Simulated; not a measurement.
# BaLa2NiO5, PBE: a self-consistent calculation at fixed positions

Program: an electronic-structure code (development build), plane waves with its own PAW datasets. The cell is a known structure type with other elements put in, then strained and with its atoms displaced. It was generated, and needn't be a real material.

## Input

Lengths are in Å, energies in eV and positions fractional. Keys for the starting density, mixing and convergence are left out.

```yaml
crystal:
  lattice:
    - [0.000541, 6.044384, -0.049073]
    - [3.918177, 0.000349, 0.002766]
    - [1.955151, 3.07055, -5.965656]
  atoms:
    - { symbol: Ba, position: [0.990587, 0.094245, 0.966667] }
    - { symbol: La, position: [0.669661, 0.253736, 0.592764] }
    - { symbol: La, position: [0.303552, 0.829325, 0.384247] }
    - { symbol: Ni, position: [0.545287, 0.533235, 0.974002] }
    - { symbol: O, position: [0.13916, 0.392012, 0.261519] }
    - { symbol: O, position: [0.573109, 0.293022, 0.29717] }
    - { symbol: O, position: [0.838908, 0.632866, 0.744342] }
    - { symbol: O, position: [0.403534, 0.633314, 0.739137] }
    - { symbol: O, position: [0.501588, 0.978219, 0.996498] }
kpoints:
  mp_grid: { grid: [4, 5, 3], shift: [0.0, 0.0, 0.5] }
magnetization:
  spin_polarized: false
scf:
  occupations: { method: fermi_dirac }
  lower_state_search: "off"
hamiltonian:
  pseudopotentials: { kind: paw }
  xc: pbe
basis:
  ecutwfc: 420
```

## Result

- Free energy: -27135.5440 eV per cell, -3015.0604 eV per atom (its zero depends on the PAW datasets)
- Energy extrapolated to zero smearing: -27135.4711 eV per cell
- Valence electrons: 80
- k-points at the start of the run: 31
- Spin: not polarised

Electrons near each atom are the smooth valence density's integral over a sphere (radii in Å: Ba 1.40, La 1.40, Ni 1.38, O 0.95). The spheres may overlap, only waves up to 11 Å⁻¹ are summed, and the values aren't ionic charges.

| Atom | Electrons |
|---|---|
| Ba 1 | 7.37 |
| La 2 | 8.37 |
| La 3 | 8.40 |
| Ni 4 | 18.58 |
| O 5 | 5.57 |
| O 6 | 5.69 |
| O 7 | 5.73 |
| O 8 | 5.65 |
| O 9 | 5.74 |

Long-wave Fourier components of the smooth valence density, as its integral over the cell times exp(-iG·r), in electrons:

| h k l | d, Å | Re | Im |
|---|---|---|---|
| 0 0 1 | 5.942 | 13.5 | 3.61 |
| 1 0 1 | 5.423 | -20.8 | 2.34 |
| 1 0 0 | 5.352 | -23.7 | 4.17 |
| 0 1 0 | 3.723 | -15.1 | -0.21 |
| 0 1 1 | 3.720 | -15.3 | -1.46 |
| 1 0 2 | 3.338 | -6.79 | 1.79 |
| 1 0 -1 | 3.289 | -0.91 | 5.83 |
| 1 1 1 | 3.288 | 8.44 | -4.98 |
| 1 -1 0 | 3.287 | 4.50 | -0.83 |
| 2 0 1 | 3.022 | 10.9 | -3.63 |
| 0 0 2 | 2.971 | 5.19 | 8.45 |
| 1 -1 1 | 2.889 | 17.5 | 10.3 |
| 1 1 2 | 2.886 | 17.7 | -4.59 |
| 1 1 0 | 2.868 | 14.5 | -7.09 |

This state isn't known to be the ground state.
